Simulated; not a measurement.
# Ce3AlF6, PBE: a self-consistent calculation at fixed positions

Program: an electronic-structure code (development build), plane waves with its own PAW datasets. The cell is a known structure type with other elements put in, then strained and with its atoms displaced. It was generated, and needn't be a real material.

## Input

Lengths are in Å, energies in eV and positions fractional. Keys for the starting density, mixing and convergence are left out.

```yaml
crystal:
  lattice:
    - [-0.005277, 4.159854, 4.114459]
    - [4.240156, 0.010535, 4.098646]
    - [4.263159, 4.167044, -0.012468]
  atoms:
    - { symbol: Ce, position: [0.991864, 0.019623, 0.990148] }
    - { symbol: Ce, position: [0.250337, 0.242607, 0.257804] }
    - { symbol: Ce, position: [0.741109, 0.760771, 0.737247] }
    - { symbol: Al, position: [0.491437, 0.495828, 0.499669] }
    - { symbol: F, position: [0.280999, 0.292253, 0.716332] }
    - { symbol: F, position: [0.720906, 0.712731, 0.268286] }
    - { symbol: F, position: [0.693919, 0.297497, 0.299621] }
    - { symbol: F, position: [0.280157, 0.714731, 0.721048] }
    - { symbol: F, position: [0.27093, 0.712829, 0.289732] }
    - { symbol: F, position: [0.724862, 0.288005, 0.718641] }
kpoints:
  mp_grid: { grid: [4, 4, 4], shift: [0.5, 0.5, 0.5] }
magnetization:
  spin_polarized: false
scf:
  occupations: { method: fermi_dirac }
  lower_state_search: "off"
hamiltonian:
  pseudopotentials: { kind: paw }
  xc: pbe
basis:
  ecutwfc: 420
```

## Result

- Free energy: -25119.0916 eV per cell, -2511.9092 eV per atom (its zero depends on the PAW datasets)
- Energy extrapolated to zero smearing: -25118.6255 eV per cell
- Valence electrons: 81
- k-points at the start of the run: 32
- Spin: not polarised

Electrons near each atom are the smooth valence density's integral over a sphere (radii in Å: Ce 1.40, Al 1.40, F 0.96). The spheres may overlap, only waves up to 11 Å⁻¹ are summed, and the values aren't ionic charges.

| Atom | Electrons |
|---|---|
| Ce 1 | 9.64 |
| Ce 2 | 9.46 |
| Ce 3 | 9.45 |
| Al 4 | 5.17 |
| F 5 | 6.83 |
| F 6 | 6.77 |
| F 7 | 6.81 |
| F 8 | 6.75 |
| F 9 | 6.79 |
| F 10 | 6.78 |

Long-wave Fourier components of the smooth valence density, as its integral over the cell times exp(-iG·r), in electrons:

| h k l | d, Å | Re | Im |
|---|---|---|---|
| 0 0 1 | 4.836 | -2.38 | 0.63 |
| 1 0 0 | 4.825 | -1.44 | 0.05 |
| 1 1 1 | 4.817 | -0.82 | -0.24 |
| 0 1 0 | 4.801 | -1.81 | -0.90 |
| 0 1 1 | 4.254 | 7.74 | 0.65 |
| 1 0 1 | 4.158 | 7.20 | 1.18 |
| 1 1 0 | 4.113 | 7.45 | 0.20 |
| 1 1 2 | 2.980 | 5.23 | 2.79 |
| 1 -1 0 | 2.967 | 5.59 | -0.03 |
| 1 0 -1 | 2.967 | 5.43 | -0.33 |
| 1 2 1 | 2.947 | 5.92 | -0.05 |
| 2 1 1 | 2.925 | 4.48 | 1.24 |
| 0 1 -1 | 2.923 | 4.91 | -0.36 |
| 0 1 2 | 2.559 | 7.53 | -1.17 |

This state isn't known to be the ground state.
